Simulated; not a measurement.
# Au2ErSi2, PBE: a self-consistent calculation at fixed positions

Program: an electronic-structure code (development build), plane waves with its own PAW datasets. The cell is disordered. It was generated, and needn't be a real material.

## Input

Lengths are in Å, energies in eV and positions fractional. Keys for the starting density, mixing and convergence are left out.

```yaml
crystal:
  lattice:
    - [4.207223, 0.175684, -0.150553]
    - [0.486853, 4.942522, -0.911651]
    - [-0.591361, -0.66436, 5.218582]
  atoms:
    - { symbol: Au, position: [0.64194, 0.912695, 0.097267] }
    - { symbol: Au, position: [0.545458, 0.470754, 0.238966] }
    - { symbol: Er, position: [0.084849, 0.739934, 0.659576] }
    - { symbol: Si, position: [0.526681, 0.15845, 0.723459] }
    - { symbol: Si, position: [0.142712, 0.157857, 0.334139] }
kpoints:
  mp_grid: { grid: [4, 4, 4], shift: [0.5, 0.5, 0.5] }
magnetization:
  spin_polarized: false
scf:
  occupations: { method: fermi_dirac }
  lower_state_search: "off"
hamiltonian:
  pseudopotentials: { kind: paw }
  xc: pbe
basis:
  ecutwfc: 420
```

## Result

- Free energy: -39656.9445 eV per cell, -7931.3889 eV per atom (its zero depends on the PAW datasets)
- Energy extrapolated to zero smearing: -39656.6522 eV per cell
- Valence electrons: 68
- k-points at the start of the run: 32
- Spin: not polarised

Electrons near each atom are the smooth valence density's integral over a sphere (radii in Å: Au 1.40, Er 1.40, Si 1.40). The spheres may overlap, only waves up to 11 Å⁻¹ are summed, and the values aren't ionic charges.

| Atom | Electrons |
|---|---|
| Au 1 | 18.03 |
| Au 2 | 17.92 |
| Er 3 | 20.01 |
| Si 4 | 3.21 |
| Si 5 | 3.34 |

Long-wave Fourier components of the smooth valence density, as its integral over the cell times exp(-iG·r), in electrons:

| h k l | d, Å | Re | Im |
|---|---|---|---|
| 0 0 1 | 4.997 | 2.37 | -8.94 |
| 0 1 0 | 4.773 | -0.57 | 19.4 |
| 1 0 0 | 4.143 | -9.03 | 5.45 |
| 0 1 -1 | 4.114 | 21.5 | -8.46 |
| 1 0 -1 | 3.385 | -29.7 | -12.8 |
| 1 1 0 | 3.300 | 6.68 | 16.6 |
| 1 1 -1 | 3.228 | 0.29 | -3.59 |
| 0 1 1 | 3.032 | -3.28 | 2.88 |
| 1 0 1 | 3.024 | 0.14 | 36.6 |
| 1 -1 0 | 2.981 | 1.05 | -6.30 |
| 1 -1 1 | 2.685 | 14.4 | -1.71 |
| 0 1 -2 | 2.545 | -4.15 | 4.46 |
| 0 0 2 | 2.499 | -12.3 | -21.7 |
| 0 2 -1 | 2.455 | 1.39 | 30.1 |

This state isn't known to be the ground state.
